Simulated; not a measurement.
# Te4Sn4, r2SCANh: a self-consistent calculation at fixed positions

Program: an electronic-structure code (development build), plane waves with its own PAW datasets. The cell is strained, with displaced atoms. It was generated, and needn't be a real material.

## Input

Lengths are in Å, energies in eV and positions fractional. Keys for the starting density, mixing and convergence are left out.

```yaml
crystal:
  lattice:
    - [-3.126579, 6.254687, 3.115244]
    - [3.172227, -3.141295, 6.304038]
    - [3.122527, 3.118573, 0.013489]
  atoms:
    - { symbol: Te, position: [0.208509, 0.363813, 0.942822] }
    - { symbol: Te, position: [0.213516, 0.89099, 0.37583] }
    - { symbol: Te, position: [0.754931, 0.136422, 0.555848] }
    - { symbol: Te, position: [0.779436, 0.624104, 0.166047] }
    - { symbol: Sn, position: [0.104416, 0.985353, 0.853581] }
    - { symbol: Sn, position: [0.070956, 0.499599, 0.525787] }
    - { symbol: Sn, position: [0.444926, 0.76538, 0.75917] }
    - { symbol: Sn, position: [0.492062, 0.223741, 0.317111] }
kpoints:
  mp_grid: { grid: [2, 1, 3], shift: [0, 0, 0] }
magnetization:
  spin_polarized: false
scf:
  occupations: { method: fermi_dirac }
hamiltonian:
  pseudopotentials: { kind: paw }
  xc: r2scanh
basis:
  ecutwfc: 500
```

## Result

The hybrid ran on the mesh above. Its free energy and density were then corrected to a 3×3×4 mesh, by adding the change that an r2SCAN run showed between the two meshes.

- Free energy: -52129.1418 eV per cell, -6516.1427 eV per atom (its zero depends on the PAW datasets)
- Valence electrons: 120
- k-points at the start of the run: 4
- Spin: not polarised

Electrons near each atom are the smooth valence density's integral over a sphere (radii in Å: Te 1.40, Sn 1.40). The spheres may overlap, only waves up to 11 Å⁻¹ are summed, and the values aren't ionic charges.

| Atom | Electrons |
|---|---|
| Te 1 | 14.23 |
| Te 2 | 14.57 |
| Te 3 | 14.10 |
| Te 4 | 14.00 |
| Sn 5 | 12.62 |
| Sn 6 | 12.23 |
| Sn 7 | 12.03 |
| Sn 8 | 12.12 |

Long-wave Fourier components of the smooth valence density, as its integral over the cell times exp(-iG·r), in electrons:

| h k l | d, Å | Re | Im |
|---|---|---|---|
| 0 1 0 | 7.603 | 4.05 | -1.32 |
| 1 0 0 | 7.211 | 7.03 | -16.8 |
| 1 -1 0 | 5.767 | -8.93 | -6.95 |
| 1 1 0 | 4.823 | -2.27 | -2.39 |
| 1 0 1 | 4.223 | 11.8 | -2.17 |
| 0 0 1 | 4.217 | -9.88 | 0.29 |
| 0 2 0 | 3.801 | -0.21 | 0.25 |
| 0 1 1 | 3.781 | -10.4 | 10.2 |
| 1 -1 1 | 3.766 | -0.39 | -1.13 |
| 1 -2 0 | 3.639 | -10.5 | -13.7 |
| 1 1 1 | 3.622 | -6.89 | -1.42 |
| 2 0 0 | 3.606 | -15.5 | -15.0 |
| 0 1 -1 | 3.601 | -7.63 | -2.28 |
| 2 -1 0 | 3.507 | 4.81 | -3.64 |

This state isn't known to be the ground state.
